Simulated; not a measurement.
# Ca2W2O8, r2SCAN: a self-consistent calculation at fixed positions

Program: an electronic-structure code (development build), plane waves with its own PAW datasets. The cell is disordered. It was generated, and needn't be a real material.

## Input

Lengths are in Å, energies in eV and positions fractional. Keys for the starting density, mixing and convergence are left out.

```yaml
crystal:
  lattice:
    - [6.215095, -0.418394, 1.253524]
    - [-0.584586, 4.749676, 0.05057]
    - [-0.986293, 1.244766, 5.902876]
  atoms:
    - { symbol: Ca, position: [0.573675, 0.41395, 0.541378] }
    - { symbol: Ca, position: [0.943174, 0.016731, 0.496164] }
    - { symbol: W, position: [0.293198, 0.805141, 0.838138] }
    - { symbol: W, position: [0.742113, 0.770797, 0.030973] }
    - { symbol: O, position: [0.464795, 0.181038, 0.034401] }
    - { symbol: O, position: [0.334554, 0.793675, 0.396776] }
    - { symbol: O, position: [0.978918, 0.404234, 0.118021] }
    - { symbol: O, position: [0.179379, 0.464808, 0.592652] }
    - { symbol: O, position: [0.83752, 0.378495, 0.86057] }
    - { symbol: O, position: [0.058605, 0.170729, 0.891403] }
    - { symbol: O, position: [0.097268, 0.792974, 0.197313] }
    - { symbol: O, position: [0.591563, 0.044588, 0.295706] }
kpoints:
  mp_grid: { grid: [3, 4, 3], shift: [0.5, 0.5, 0.0] }
magnetization:
  spin_polarized: false
scf:
  occupations: { method: fermi_dirac }
  lower_state_search: "off"
hamiltonian:
  pseudopotentials: { kind: paw }
  xc: r2scan
basis:
  ecutwfc: 500
```

## Result

- Free energy: -28958.7016 eV per cell, -2413.2251 eV per atom (its zero depends on the PAW datasets)
- Energy extrapolated to zero smearing: -28958.5571 eV per cell
- Valence electrons: 96
- k-points at the start of the run: 18
- Spin: not polarised

Electrons near each atom are the smooth valence density's integral over a sphere (radii in Å: Ca 1.40, W 1.40, O 0.95). The spheres may overlap, only waves up to 11 Å⁻¹ are summed, and the values aren't ionic charges.

| Atom | Electrons |
|---|---|
| Ca 1 | 8.37 |
| Ca 2 | 8.34 |
| W 3 | 11.69 |
| W 4 | 11.71 |
| O 5 | 5.33 |
| O 6 | 5.33 |
| O 7 | 5.35 |
| O 8 | 5.43 |
| O 9 | 5.42 |
| O 10 | 5.36 |
| O 11 | 5.38 |
| O 12 | 5.43 |

Long-wave Fourier components of the smooth valence density, as its integral over the cell times exp(-iG·r), in electrons:

| h k l | d, Å | Re | Im |
|---|---|---|---|
| 1 0 0 | 6.234 | 4.26 | -0.87 |
| 0 0 1 | 5.934 | 9.90 | 1.41 |
| 0 1 0 | 4.568 | 5.16 | 6.49 |
| 1 0 1 | 4.444 | 11.7 | 7.27 |
| 1 0 -1 | 4.166 | -2.06 | 3.86 |
| 0 1 1 | 4.129 | 7.03 | -2.74 |
| 1 -1 0 | 4.078 | -9.30 | 0.55 |
| 1 -1 -1 | 3.668 | -0.98 | -6.54 |
| 1 1 0 | 3.387 | 6.51 | -3.88 |
| 0 1 -1 | 3.262 | -2.49 | 10.0 |
| 1 1 1 | 3.255 | -6.98 | -1.05 |
| 1 -1 1 | 3.120 | -6.60 | -2.31 |
| 2 0 0 | 3.117 | 1.94 | -1.68 |
| 0 0 2 | 2.967 | 13.5 | 3.55 |

This state isn't known to be the ground state.
